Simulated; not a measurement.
# La2Zn4, PBE: a self-consistent calculation at fixed positions

Program: an electronic-structure code (development build), plane waves with its own PAW datasets. The cell is a known structure type with other elements put in, then strained and with its atoms displaced. It was generated, and needn't be a real material.

## Input

Lengths are in Å, energies in eV and positions fractional. Keys for the starting density, mixing and convergence are left out.

```yaml
crystal:
  lattice:
    - [-0.035478, 4.137423, 4.186638]
    - [4.258566, -0.0412, 4.192361]
    - [4.247765, 4.132344, -0.030399]
  atoms:
    - { symbol: La, position: [0.993194, 0.986188, 0.007075] }
    - { symbol: La, position: [0.259823, 0.260779, 0.22486] }
    - { symbol: Zn, position: [0.612368, 0.642352, 0.605564] }
    - { symbol: Zn, position: [0.129552, 0.62484, 0.619199] }
    - { symbol: Zn, position: [0.615612, 0.643143, 0.122172] }
    - { symbol: Zn, position: [0.627288, 0.128144, 0.629341] }
kpoints:
  mp_grid: { grid: [4, 4, 4], shift: [0.0, 0.5, 0.0] }
magnetization:
  spin_polarized: false
scf:
  occupations: { method: fermi_dirac }
  lower_state_search: "off"
hamiltonian:
  pseudopotentials: { kind: paw }
  xc: pbe
basis:
  ecutwfc: 420
```

## Result

- Free energy: -25777.8322 eV per cell, -4296.3054 eV per atom (its zero depends on the PAW datasets)
- Energy extrapolated to zero smearing: -25777.7594 eV per cell
- Valence electrons: 70
- k-points at the start of the run: 32
- Spin: not polarised

Electrons near each atom are the smooth valence density's integral over a sphere (radii in Å: La 1.40, Zn 1.40). The spheres may overlap, only waves up to 11 Å⁻¹ are summed, and the values aren't ionic charges.

| Atom | Electrons |
|---|---|
| La 1 | 8.17 |
| La 2 | 8.15 |
| Zn 3 | 11.05 |
| Zn 4 | 11.04 |
| Zn 5 | 11.05 |
| Zn 6 | 11.04 |

Long-wave Fourier components of the smooth valence density, as its integral over the cell times exp(-iG·r), in electrons:

| h k l | d, Å | Re | Im |
|---|---|---|---|
| 0 1 0 | 4.883 | -6.42 | 9.51 |
| 1 0 0 | 4.873 | -9.01 | 6.65 |
| 0 0 1 | 4.866 | -7.11 | 6.35 |
| 1 1 1 | 4.819 | -9.06 | -5.57 |
| 0 1 1 | 4.271 | 1.94 | -0.34 |
| 1 1 0 | 4.205 | -0.24 | 1.67 |
| 1 0 1 | 4.155 | 0.75 | -0.45 |
| 1 0 -1 | 3.005 | 7.74 | -0.57 |
| 1 -1 0 | 2.995 | 7.50 | 3.09 |
| 1 2 1 | 2.987 | 7.62 | 0.18 |
| 0 1 -1 | 2.968 | 7.37 | -1.53 |
| 1 1 2 | 2.962 | 7.71 | -1.12 |
| 2 1 1 | 2.943 | 7.61 | -1.36 |
| 1 -1 -1 | 2.575 | 13.9 | 14.0 |

This state isn't known to be the ground state.
